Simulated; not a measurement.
# TiSe2Li, a composed functional: a self-consistent calculation at fixed positions

Program: an electronic-structure code (development build), plane waves with its own PAW datasets. The cell is a known structure type with other elements put in, then strained and with its atoms displaced. It was generated, and needn't be a real material.

## Input

Lengths are in Å, energies in eV and positions fractional. Keys for the starting density, mixing and convergence are left out.

```yaml
crystal:
  lattice:
    - [3.679359, 0.100139, 0.053485]
    - [-1.752957, 3.065489, -0.014868]
    - [0.089441, 0.022929, 6.260905]
  atoms:
    - { symbol: Ti, position: [0.0464, 0.071135, 0.010931], spin: 1.0 }
    - { symbol: Se, position: [0.356318, 0.66077, 0.301334] }
    - { symbol: Se, position: [0.703122, 0.284178, 0.740489] }
    - { symbol: Li, position: [0.027249, 0.97254, 0.476723] }
kpoints:
  mp_grid: { grid: [3, 4, 2], shift: [0, 0, 0] }
magnetization:
  spin_polarized: true
scf:
  occupations: { method: fermi_dirac }
hamiltonian:
  pseudopotentials: { kind: paw }
  xc: { preset: r2scan0, exx: 0.071 }
basis:
  ecutwfc: 500
```

## Result

The hybrid ran on the mesh above. Its free energy and density were then corrected to a 6×6×3 mesh, by adding the change that an r2SCAN run showed between the two meshes.

- Free energy: -13669.6480 eV per cell, -3417.4120 eV per atom (its zero depends on the PAW datasets)
- Valence electrons: 47
- k-points at the start of the run: 14
- Spin: collinear
- Total spin moment of the cell: about 1.0 μB

Electrons near each atom are the smooth valence density's integral over a sphere (radii in Å: Ti 1.40, Se 1.40, Li 1.40). The spheres may overlap, only waves up to 11 Å⁻¹ are summed, and the values aren't ionic charges. The spin moments are the program's own, from other spheres that don't overlap.

| Atom | Electrons | Spin moment, μB |
|---|---|---|
| Ti 1 | 10.66 | 0.86 |
| Se 2 | 15.22 | -0.03 |
| Se 3 | 15.16 | -0.05 |
| Li 4 | 3.25 | 0.00 |

Long-wave Fourier components of the smooth valence density, as the integral over the cell of the density times exp(-iG·r), in electrons:

| h k l | d, Å | Re | Im |
|---|---|---|---|
| 0 0 1 | 6.259 | 2.34 | -0.38 |
| 1 0 0 | 3.243 | -1.18 | -0.58 |
| 0 0 2 | 3.129 | -11.0 | 5.03 |
| 0 1 0 | 3.112 | 0.20 | -4.35 |
| 1 -1 0 | 3.091 | -4.43 | 5.61 |
| 1 0 1 | 2.913 | -11.2 | 2.80 |
| 1 0 -1 | 2.846 | 25.2 | -2.07 |
| 1 -1 1 | 2.794 | 21.0 | -7.60 |
| 0 1 1 | 2.794 | 24.7 | -3.11 |
| 0 1 -1 | 2.780 | -12.1 | -7.82 |
| 1 -1 -1 | 2.748 | -7.59 | 5.31 |
| 1 0 2 | 2.284 | 18.9 | -7.99 |
| 1 -1 2 | 2.222 | 11.4 | -3.19 |
| 1 0 -2 | 2.220 | 8.46 | -1.41 |

This state isn't known to be the ground state. The atoms' spin moments are those before the correction to the finer mesh.
